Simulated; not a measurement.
# Na2Cu2S4, r2SCAN +U: a self-consistent calculation at fixed positions

Program: an electronic-structure code (development build), plane waves with its own PAW datasets. The cell is a known structure type with other elements put in, at an estimated volume. It was generated, and needn't be a real material.

## Input

Lengths are in Å, energies in eV and positions fractional. Keys for the starting density, mixing and convergence are left out.

```yaml
crystal:
  lattice:
    - [7.18946251, 0.0, 0.0]
    - [-1.79736563, 3.11313554, 0.0]
    - [-1.79736563, 1.03771151, 6.52512327]
  atoms:
    - { symbol: Na, position: [0.25, 0.5, 0.5] }
    - { symbol: Na, position: [0.75, 0.5, 0.5] }
    - { symbol: Cu, position: [0.0, 0.0, 0.0], spin: 1.0 }
    - { symbol: Cu, position: [0.5, 0.0, 0.0], spin: 1.0 }
    - { symbol: S, position: [0.13335, 0.7333, 0.8001] }
    - { symbol: S, position: [0.63335, 0.7333, 0.8001] }
    - { symbol: S, position: [0.36665, 0.2667, 0.1999] }
    - { symbol: S, position: [0.86665, 0.2667, 0.1999] }
kpoints:
  mp_grid: { grid: [3, 6, 3], shift: [0.5, 0.0, 0.0] }
magnetization:
  spin_polarized: true
scf:
  occupations: { method: fermi_dirac }
hamiltonian:
  pseudopotentials: { kind: paw }
  xc: r2scan
  hubbard:
    projectors: all-electron-ortho-atomic
    sites: [{ species: Cu, l: d, u_eff: 2.55 }]
basis:
  ecutwfc: 500
```

## Result

- Free energy: -19865.6326 eV per cell, -2483.2041 eV per atom (its zero depends on the PAW datasets)
- Energy extrapolated to zero smearing: -19865.5604 eV per cell
- Valence electrons: 80
- k-points at the start of the run: 28
- Spin: collinear
- Total spin moment of the cell: about 3.4 μB

Electrons near each atom are the smooth valence density's integral over a sphere (radii in Å: Na 1.40, Cu 1.40, S 1.32). The spheres may overlap, only waves up to 11 Å⁻¹ are summed, and the values aren't ionic charges. The spin moments are the program's own, from other spheres that don't overlap.

| Atom | Electrons | Spin moment, μB |
|---|---|---|
| Na 1 | 8.28 | 0.03 |
| Na 2 | 8.28 | 0.03 |
| Cu 3 | 18.53 | 0.48 |
| Cu 4 | 18.53 | 0.48 |
| S 5 | 5.27 | 0.43 |
| S 6 | 5.27 | 0.43 |
| S 7 | 5.27 | 0.43 |
| S 8 | 5.27 | 0.43 |

Long-wave Fourier components of the smooth valence density, as its integral over the cell times exp(-iG·r), in electrons:

| h k l | d, Å | Re | Im |
|---|---|---|---|
| 0 0 1 | 6.525 | 25.4 | 0.00 |
| 0 0 2 | 3.263 | 34.0 | 0.00 |
| 0 1 0 | 3.075 | 14.8 | 0.00 |
| 2 -1 -1 | 3.075 | 14.8 | 0.00 |
| 2 0 0 | 3.075 | 14.8 | 0.00 |
| 0 1 1 | 2.967 | 32.0 | 0.00 |
| 2 -1 0 | 2.967 | 32.0 | 0.00 |
| 2 0 -1 | 2.967 | 32.1 | 0.00 |
| 0 1 -1 | 2.627 | 47.0 | 0.00 |
| 2 -1 -2 | 2.627 | 47.0 | 0.00 |
| 2 0 1 | 2.627 | 47.0 | 0.00 |
| 2 -1 1 | 2.437 | 10.7 | 0.00 |
| 0 1 2 | 2.437 | 10.7 | 0.00 |
| 2 0 -2 | 2.437 | 10.7 | 0.00 |

This state isn't known to be the ground state.
